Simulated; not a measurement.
# Yb4Ag4Pb4, a composed functional: a self-consistent calculation at fixed positions

Program: an electronic-structure code (development build), plane waves with its own PAW datasets. The cell is a crystal's, with a point defect. It was generated, and needn't be a real material.

## Input

Lengths are in Å, energies in eV and positions fractional. Keys for the starting density, mixing and convergence are left out.

```yaml
crystal:
  lattice:
    - [7.967037, 0.067426, 0.000321]
    - [0.040362, 4.638061, -0.030029]
    - [0.00035, -0.054782, 8.277123]
  atoms:
    - { symbol: Yb, position: [0.992153, 0.344076, 0.706667] }
    - { symbol: Yb, position: [0.463572, 0.738857, 0.218626] }
    - { symbol: Yb, position: [0.515093, 0.265802, 0.790862] }
    - { symbol: Ag, position: [0.950102, 0.755422, 0.288914] }
    - { symbol: Pb, position: [0.240491, 0.288108, 0.416717] }
    - { symbol: Pb, position: [0.217824, 0.772481, 0.87023] }
    - { symbol: Pb, position: [0.788792, 0.275196, 0.110001] }
    - { symbol: Pb, position: [0.714027, 0.765203, 0.619325] }
    - { symbol: Yb, position: [0.118463, 0.231163, 0.038154] }
    - { symbol: Ag, position: [0.333289, 0.774397, 0.554387] }
    - { symbol: Ag, position: [0.635719, 0.18403, 0.437469] }
    - { symbol: Ag, position: [0.844822, 0.731647, 0.9696] }
kpoints:
  mp_grid: { grid: [3, 4, 2], shift: [0.0, 0.5, 0.0] }
magnetization:
  spin_polarized: false
scf:
  occupations: { method: fermi_dirac }
  lower_state_search: "off"
hamiltonian:
  pseudopotentials: { kind: paw }
  xc: { exchange: { rpbe: 0.3, pbe: 0.7 }, correlation: vwn5 }
basis:
  ecutwfc: 420
```

## Result

- Free energy: -134146.3944 eV per cell, -11178.8662 eV per atom (its zero depends on the PAW datasets)
- Energy extrapolated to zero smearing: -134146.1790 eV per cell
- Valence electrons: 228
- k-points at the start of the run: 12
- Spin: not polarised

Electrons near each atom are the smooth valence density's integral over a sphere (radii in Å: Yb 1.40, Ag 1.40, Pb 1.40). The spheres may overlap, only waves up to 11 Å⁻¹ are summed, and the values aren't ionic charges.

| Atom | Electrons |
|---|---|
| Yb 1 | 22.12 |
| Yb 2 | 22.00 |
| Yb 3 | 22.03 |
| Ag 4 | 17.99 |
| Pb 5 | 12.24 |
| Pb 6 | 12.41 |
| Pb 7 | 12.37 |
| Pb 8 | 12.27 |
| Yb 9 | 22.34 |
| Ag 10 | 18.24 |
| Ag 11 | 18.18 |
| Ag 12 | 18.31 |

Long-wave Fourier components of the smooth valence density, as the integral over the cell of the density times exp(-iG·r), in electrons:

| h k l | d, Å | Re | Im |
|---|---|---|---|
| 0 0 1 | 8.277 | 3.99 | 4.69 |
| 1 0 0 | 7.966 | 4.64 | 0.72 |
| 1 0 1 | 5.740 | 31.8 | 4.33 |
| 1 0 -1 | 5.739 | 25.7 | 0.47 |
| 0 1 0 | 4.637 | -6.31 | -3.37 |
| 0 0 2 | 4.138 | -3.71 | -3.82 |
| 0 1 -1 | 4.068 | -28.8 | 4.74 |
| 1 1 0 | 4.038 | -11.6 | -8.36 |
| 0 1 1 | 4.023 | 20.4 | -15.1 |
| 2 0 0 | 3.983 | 17.3 | 3.87 |
| 1 -1 0 | 3.978 | -12.0 | 7.76 |
| 1 0 2 | 3.673 | 16.8 | -14.3 |
| 1 0 -2 | 3.672 | 7.63 | 2.23 |
| 1 1 -1 | 3.645 | -2.98 | -6.32 |

This state isn't known to be the ground state.
